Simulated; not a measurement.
# SnTl2As2S6, a composed functional: a self-consistent calculation at fixed positions

Program: an electronic-structure code (development build), plane waves with its own PAW datasets. The cell is strained, with displaced atoms. It was generated, and needn't be a real material.

## Input

Lengths are in Å, energies in eV and positions fractional. Keys for the starting density, mixing and convergence are left out.

```yaml
crystal:
  lattice:
    - [6.803839, -0.151708, -0.053011]
    - [-3.533303, 6.143752, -0.037762]
    - [-0.056852, -0.079586, 7.357523]
  atoms:
    - { symbol: Sn, position: [0.004885, 0.985784, 0.999525] }
    - { symbol: Tl, position: [0.344664, 0.684058, 0.389111] }
    - { symbol: Tl, position: [0.656085, 0.330293, 0.639372] }
    - { symbol: As, position: [0.335556, 0.679094, 0.935672] }
    - { symbol: As, position: [0.629409, 0.2899, 0.052699] }
    - { symbol: S, position: [0.207859, 0.329008, 0.754346] }
    - { symbol: S, position: [0.668192, 0.872841, 0.779631] }
    - { symbol: S, position: [0.115342, 0.79254, 0.776109] }
    - { symbol: S, position: [0.774599, 0.659335, 0.226534] }
    - { symbol: S, position: [0.317225, 0.143353, 0.228877] }
    - { symbol: S, position: [0.884039, 0.216408, 0.223013] }
kpoints:
  mp_grid: { grid: [3, 3, 3], shift: [0.5, 0.0, 0.5] }
magnetization:
  spin_polarized: false
scf:
  occupations: { method: fermi_dirac, width: 0.0193 }
  lower_state_search: "off"
hamiltonian:
  pseudopotentials: { kind: paw }
  xc:
    exchange: { pbe: { weight: 1.0, kappa: 0.855, mu: 0.2561 } }
    correlation: lyp
basis:
  ecutwfc: 420
```

## Result

- Free energy: -44251.8619 eV per cell, -4022.8965 eV per atom (its zero depends on the PAW datasets)
- Energy extrapolated to zero smearing: -44251.8619 eV per cell
- Valence electrons: 106
- k-points at the start of the run: 14
- Spin: not polarised

Electrons near each atom are the smooth valence density's integral over a sphere (radii in Å: Sn 1.40, Tl 1.40, As 1.40, S 1.32). The spheres may overlap, only waves up to 11 Å⁻¹ are summed, and the values aren't ionic charges.

| Atom | Electrons |
|---|---|
| Sn 1 | 12.22 |
| Tl 2 | 11.11 |
| Tl 3 | 11.14 |
| As 4 | 13.91 |
| As 5 | 13.91 |
| S 6 | 5.16 |
| S 7 | 5.32 |
| S 8 | 5.31 |
| S 9 | 5.16 |
| S 10 | 5.35 |
| S 11 | 5.21 |

Long-wave Fourier components of the smooth valence density, as the integral over the cell of the density times exp(-iG·r), in electrons:

| h k l | d, Å | Re | Im |
|---|---|---|---|
| 0 0 1 | 7.356 | 26.3 | 2.40 |
| 0 1 0 | 6.062 | -3.02 | 0.01 |
| 1 -1 0 | 6.045 | -7.04 | -1.64 |
| 1 0 0 | 5.821 | -11.0 | -2.08 |
| 0 1 -1 | 4.729 | 12.9 | 0.40 |
| 1 -1 -1 | 4.678 | 7.03 | -1.33 |
| 1 -1 1 | 4.662 | 3.66 | -3.74 |
| 0 1 1 | 4.629 | 6.44 | -2.30 |
| 1 0 -1 | 4.620 | 2.81 | 0.33 |
| 1 0 1 | 4.511 | 7.04 | -0.16 |
| 0 0 2 | 3.678 | 5.73 | 0.71 |
| 1 -2 0 | 3.543 | 39.3 | -1.67 |
| 1 1 0 | 3.409 | 37.3 | 3.38 |
| 2 -1 0 | 3.399 | 38.2 | 1.16 |

This state isn't known to be the ground state.
